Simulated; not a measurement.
# Sn2N4Se4C4, r2SCAN: a self-consistent calculation at fixed positions

Program: an electronic-structure code (development build), plane waves with its own PAW datasets. The cell is a known structure type with other elements put in, then strained and with its atoms displaced. It was generated, and needn't be a real material.

## Input

Lengths are in Å, energies in eV and positions fractional. Keys for the starting density, mixing and convergence are left out.

```yaml
crystal:
  lattice:
    - [5.76997, 0.029871, 0.111343]
    - [-0.2654, 5.032268, -0.035351]
    - [2.125666, 1.318749, 10.397755]
  atoms:
    - { symbol: Sn, position: [0.170836, 0.191554, 0.257431] }
    - { symbol: Sn, position: [0.815622, 0.84015, 0.737296] }
    - { symbol: "N", position: [0.785535, 0.090231, 0.901934] }
    - { symbol: "N", position: [0.215206, 0.936511, 0.096307] }
    - { symbol: "N", position: [0.42555, 0.847881, 0.337893] }
    - { symbol: "N", position: [0.576795, 0.161914, 0.659947] }
    - { symbol: Se, position: [0.856096, 0.743094, 0.407323] }
    - { symbol: Se, position: [0.12131, 0.234459, 0.599066] }
    - { symbol: C, position: [0.619329, 0.829112, 0.360031] }
    - { symbol: C, position: [0.384565, 0.182055, 0.615986] }
    - { symbol: C, position: [0.772019, 0.19079, 0.000107] }
    - { symbol: C, position: [0.232462, 0.782788, 0.996836] }
    - { symbol: Se, position: [0.715151, 0.391904, 0.127551] }
    - { symbol: Se, position: [0.290925, 0.600766, 0.859795] }
kpoints:
  mp_grid: { grid: [3, 4, 2], shift: [0.5, 0.0, 0.0] }
magnetization:
  spin_polarized: false
scf:
  occupations: { method: fermi_dirac, width: 0.0157 }
  lower_state_search: "off"
hamiltonian:
  pseudopotentials: { kind: paw }
  xc: r2scan
basis:
  ecutwfc: 500
```

## Result

- Free energy: -36528.4723 eV per cell, -2609.1766 eV per atom (its zero depends on the PAW datasets)
- Energy extrapolated to zero smearing: -36528.4723 eV per cell
- Valence electrons: 128
- k-points at the start of the run: 14
- Spin: not polarised

Electrons near each atom are the smooth valence density's integral over a sphere (radii in Å: Sn 1.40, N 1.02, Se 1.40, C 1.06). The spheres may overlap, only waves up to 11 Å⁻¹ are summed, and the values aren't ionic charges.

| Atom | Electrons |
|---|---|
| Sn 1 | 11.95 |
| Sn 2 | 12.02 |
| N 3 | 5.28 |
| N 4 | 4.93 |
| N 5 | 5.25 |
| N 6 | 5.04 |
| Se 7 | 15.62 |
| Se 8 | 15.70 |
| C 9 | 4.93 |
| C 10 | 4.62 |
| C 11 | 4.62 |
| C 12 | 4.04 |
| Se 13 | 15.28 |
| Se 14 | 15.21 |

Long-wave Fourier components of the smooth valence density, as its integral over the cell times exp(-iG·r), in electrons:

| h k l | d, Å | Re | Im |
|---|---|---|---|
| 0 0 1 | 10.363 | -1.32 | 0.94 |
| 1 0 0 | 5.617 | 12.2 | 2.05 |
| 1 0 1 | 5.481 | -4.14 | -0.74 |
| 0 0 2 | 5.181 | -9.92 | -1.25 |
| 0 1 0 | 4.998 | 6.06 | -2.11 |
| 0 1 1 | 4.728 | -15.6 | 0.14 |
| 1 0 -1 | 4.530 | -16.3 | -0.70 |
| 1 0 2 | 4.323 | 4.24 | 0.21 |
| 0 1 -1 | 4.305 | -8.03 | -2.74 |
| 1 -1 0 | 3.877 | 15.4 | 3.29 |
| 0 1 2 | 3.833 | -47.4 | -2.32 |
| 1 -1 1 | 3.708 | -50.0 | 0.74 |
| 1 1 1 | 3.678 | 12.9 | 4.11 |
| 1 1 0 | 3.606 | -5.39 | -1.60 |

This state isn't known to be the ground state.
